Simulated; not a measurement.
# SnTePt2, ωPBEh: a self-consistent calculation at fixed positions

Program: an electronic-structure code (development build), plane waves with its own PAW datasets. The cell is a known structure type with other elements put in, then strained and with its atoms displaced. It was generated, and needn't be a real material.

## Input

Lengths are in Å, energies in eV and positions fractional. Keys for the starting density, mixing and convergence are left out.

```yaml
crystal:
  lattice:
    - [0.023534, 3.565978, 3.505425]
    - [3.333189, 0.146173, 3.382787]
    - [3.318054, 3.428204, 0.161308]
  atoms:
    - { symbol: Sn, position: [0.485105, 0.503968, 0.540182] }
    - { symbol: Te, position: [0.013589, 0.987278, 0.996965] }
    - { symbol: Pt, position: [0.314975, 0.255479, 0.238758] }
    - { symbol: Pt, position: [0.785429, 0.719362, 0.750354] }
kpoints:
  mp_grid: { grid: [3, 3, 3], shift: [0, 0, 0] }
magnetization:
  spin_polarized: false
scf:
  occupations: { method: fermi_dirac }
hamiltonian:
  pseudopotentials: { kind: paw }
  xc: wpbeh
basis:
  ecutwfc: 420
```

## Result

The hybrid ran on the mesh above. Its free energy and density were then corrected to a 5×5×5 mesh, by adding the change that a PBE run showed between the two meshes.

- Free energy: -38033.9559 eV per cell, -9508.4890 eV per atom (its zero depends on the PAW datasets)
- Valence electrons: 66
- k-points at the start of the run: 14
- Spin: not polarised

Electrons near each atom are the smooth valence density's integral over a sphere (radii in Å: Sn 1.40, Te 1.40, Pt 1.40). The spheres may overlap, only waves up to 11 Å⁻¹ are summed, and the values aren't ionic charges.

| Atom | Electrons |
|---|---|
| Sn 1 | 12.29 |
| Te 2 | 14.11 |
| Pt 3 | 17.05 |
| Pt 4 | 16.99 |

Long-wave Fourier components of the smooth valence density, as its integral over the cell times exp(-iG·r), in electrons:

| h k l | d, Å | Re | Im |
|---|---|---|---|
| 1 1 1 | 4.010 | 6.08 | 1.06 |
| 1 0 0 | 3.973 | -0.88 | -1.13 |
| 0 1 0 | 3.790 | -1.54 | 0.89 |
| 0 0 1 | 3.766 | 2.69 | 2.64 |
| 1 0 1 | 3.415 | -4.10 | 4.63 |
| 1 1 0 | 3.354 | -3.74 | 6.07 |
| 0 1 1 | 3.314 | -5.01 | -4.12 |
| 2 1 1 | 2.500 | 29.6 | -9.77 |
| 1 1 2 | 2.380 | 29.6 | -5.24 |
| 1 -1 0 | 2.376 | 29.1 | -6.94 |
| 1 2 1 | 2.371 | 29.5 | -2.61 |
| 1 0 -1 | 2.344 | 28.5 | -4.26 |
| 0 1 -1 | 2.299 | 28.9 | 2.52 |
| 2 1 2 | 2.102 | -1.62 | 2.98 |

This state isn't known to be the ground state.
